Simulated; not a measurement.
# Ge2K2Zn2, a composed functional: a self-consistent calculation at fixed positions

Program: an electronic-structure code (development build), plane waves with its own PAW datasets. The cell is a known structure type with other elements put in, then strained and with its atoms displaced. It was generated, and needn't be a real material.

## Input

Lengths are in Å, energies in eV and positions fractional. Keys for the starting density, mixing and convergence are left out.

```yaml
crystal:
  lattice:
    - [4.597714, -0.080336, -0.061107]
    - [-2.36843, 3.801528, 0.07033]
    - [-0.132373, 0.099496, 9.745087]
  atoms:
    - { symbol: Ge, position: [0.346236, 0.687392, 0.237157] }
    - { symbol: Ge, position: [0.631473, 0.325871, 0.743898] }
    - { symbol: K, position: [0.973221, 0.986673, 0.998509] }
    - { symbol: K, position: [0.943049, 0.969101, 0.515121] }
    - { symbol: Zn, position: [0.320842, 0.655599, 0.751276] }
    - { symbol: Zn, position: [0.649462, 0.329871, 0.253791] }
kpoints:
  mp_grid: { grid: [5, 5, 2], shift: [0.5, 0.0, 0.0] }
magnetization:
  spin_polarized: false
scf:
  occupations: { method: fermi_dirac }
  lower_state_search: "off"
hamiltonian:
  pseudopotentials: { kind: paw }
  xc: { exchange: { rpw86: 0.43, slater: 0.57 }, correlation: pbe }
basis:
  ecutwfc: 420
```

## Result

- Free energy: -18048.0644 eV per cell, -3008.0107 eV per atom (its zero depends on the PAW datasets)
- Energy extrapolated to zero smearing: -18047.9858 eV per cell
- Valence electrons: 70
- k-points at the start of the run: 26
- Spin: not polarised

Electrons near each atom are the smooth valence density's integral over a sphere (radii in Å: Ge 1.40, K 1.40, Zn 1.40). The spheres may overlap, only waves up to 11 Å⁻¹ are summed, and the values aren't ionic charges.

| Atom | Electrons |
|---|---|
| Ge 1 | 12.76 |
| Ge 2 | 12.80 |
| K 3 | 7.84 |
| K 4 | 7.83 |
| Zn 5 | 11.20 |
| Zn 6 | 11.18 |

Long-wave Fourier components of the smooth valence density, as its integral over the cell times exp(-iG·r), in electrons:

| h k l | d, Å | Re | Im |
|---|---|---|---|
| 0 0 1 | 9.741 | 0.42 | 0.91 |
| 0 0 2 | 4.870 | -30.6 | -3.36 |
| 1 -1 0 | 3.984 | -6.44 | 0.00 |
| 1 0 0 | 3.860 | -11.6 | 1.30 |
| 0 1 0 | 3.759 | -6.97 | 1.58 |
| 1 -1 -1 | 3.731 | -2.76 | -1.04 |
| 1 -1 1 | 3.645 | 2.33 | 2.85 |
| 1 0 -1 | 3.603 | 1.17 | -3.16 |
| 1 0 1 | 3.574 | -0.77 | -1.44 |
| 0 1 1 | 3.531 | 3.38 | -0.17 |
| 0 1 -1 | 3.483 | -3.28 | 1.71 |
| 0 0 3 | 3.247 | -0.62 | 1.41 |
| 1 -1 -2 | 3.135 | 25.9 | 2.70 |
| 1 0 -2 | 3.042 | 30.9 | 3.88 |

This state isn't known to be the ground state.
